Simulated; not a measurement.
# TiLaF4, a composed functional: a self-consistent calculation at fixed positions

Program: an electronic-structure code (development build), plane waves with its own PAW datasets. The cell is a crystal's, with a point defect. It was generated, and needn't be a real material.

## Input

Lengths are in Å, energies in eV and positions fractional. Keys for the starting density, mixing and convergence are left out.

```yaml
crystal:
  lattice:
    - [-2.835286, 5.651543, 2.817872]
    - [2.838801, -0.00636, 2.834107]
    - [2.82537, 2.817278, 0.007071]
  atoms:
    - { symbol: Ti, position: [0.956617, 0.03583, 0.018755], spin: 1.0 }
    - { symbol: La, position: [0.457584, 0.432104, 0.016396] }
    - { symbol: F, position: [0.141024, 0.338965, 0.266842] }
    - { symbol: F, position: [0.592877, 0.848012, 0.326783] }
    - { symbol: F, position: [0.361553, 0.124637, 0.737936] }
    - { symbol: F, position: [0.899461, 0.750754, 0.640522] }
kpoints:
  mp_grid: { grid: [2, 3, 3], shift: [0, 0, 0] }
magnetization:
  spin_polarized: true
scf:
  occupations: { method: gaussian, width: 0.1089 }
hamiltonian:
  pseudopotentials: { kind: paw }
  xc:
    exchange: pbe
    correlation: pbe
    exx: { coeff: 0.396, omega: 0.218 }
basis:
  ecutwfc: 420
```

## Result

The hybrid ran on the mesh above. Its free energy and density were then corrected to a 3×5×6 mesh, by adding the change that a PBE run showed between the two meshes.

- Free energy: -11995.4735 eV per cell, -1999.2456 eV per atom (its zero depends on the PAW datasets)
- Valence electrons: 51
- k-points at the start of the run: 10
- Spin: collinear
- Total spin moment of the cell: about 2.9 μB

Electrons near each atom are the smooth valence density's integral over a sphere (radii in Å: Ti 1.40, La 1.40, F 0.96). The spheres may overlap, only waves up to 11 Å⁻¹ are summed, and the values aren't ionic charges. The spin moments are the program's own, from other spheres that don't overlap.

| Atom | Electrons | Spin moment, μB |
|---|---|---|
| Ti 1 | 10.57 | 1.47 |
| La 2 | 8.34 | 0.04 |
| F 3 | 6.83 | 0.03 |
| F 4 | 6.82 | 0.04 |
| F 5 | 6.84 | 0.02 |
| F 6 | 6.78 | 0.05 |

Long-wave Fourier components of the smooth valence density, as its integral over the cell times exp(-iG·r), in electrons:

| h k l | d, Å | Re | Im |
|---|---|---|---|
| 1 0 0 | 6.525 | 1.74 | -1.93 |
| 0 1 0 | 3.416 | 7.72 | -2.32 |
| 0 1 1 | 3.414 | 0.13 | -5.05 |
| 1 0 1 | 3.401 | 2.41 | -1.97 |
| 1 -1 0 | 3.275 | 16.9 | 3.72 |
| 1 1 1 | 3.265 | 11.5 | 2.20 |
| 2 0 0 | 3.263 | 12.4 | 6.59 |
| 0 0 1 | 3.254 | 4.88 | -2.05 |
| 1 -1 -1 | 2.831 | -11.2 | 2.69 |
| 1 1 0 | 2.826 | -8.91 | 3.97 |
| 2 0 1 | 2.823 | -10.9 | 3.23 |
| 2 -1 0 | 2.602 | 4.43 | 2.99 |
| 2 1 1 | 2.593 | 2.51 | -3.83 |
| 1 0 -1 | 2.587 | 2.37 | -1.59 |

This state isn't known to be the ground state.
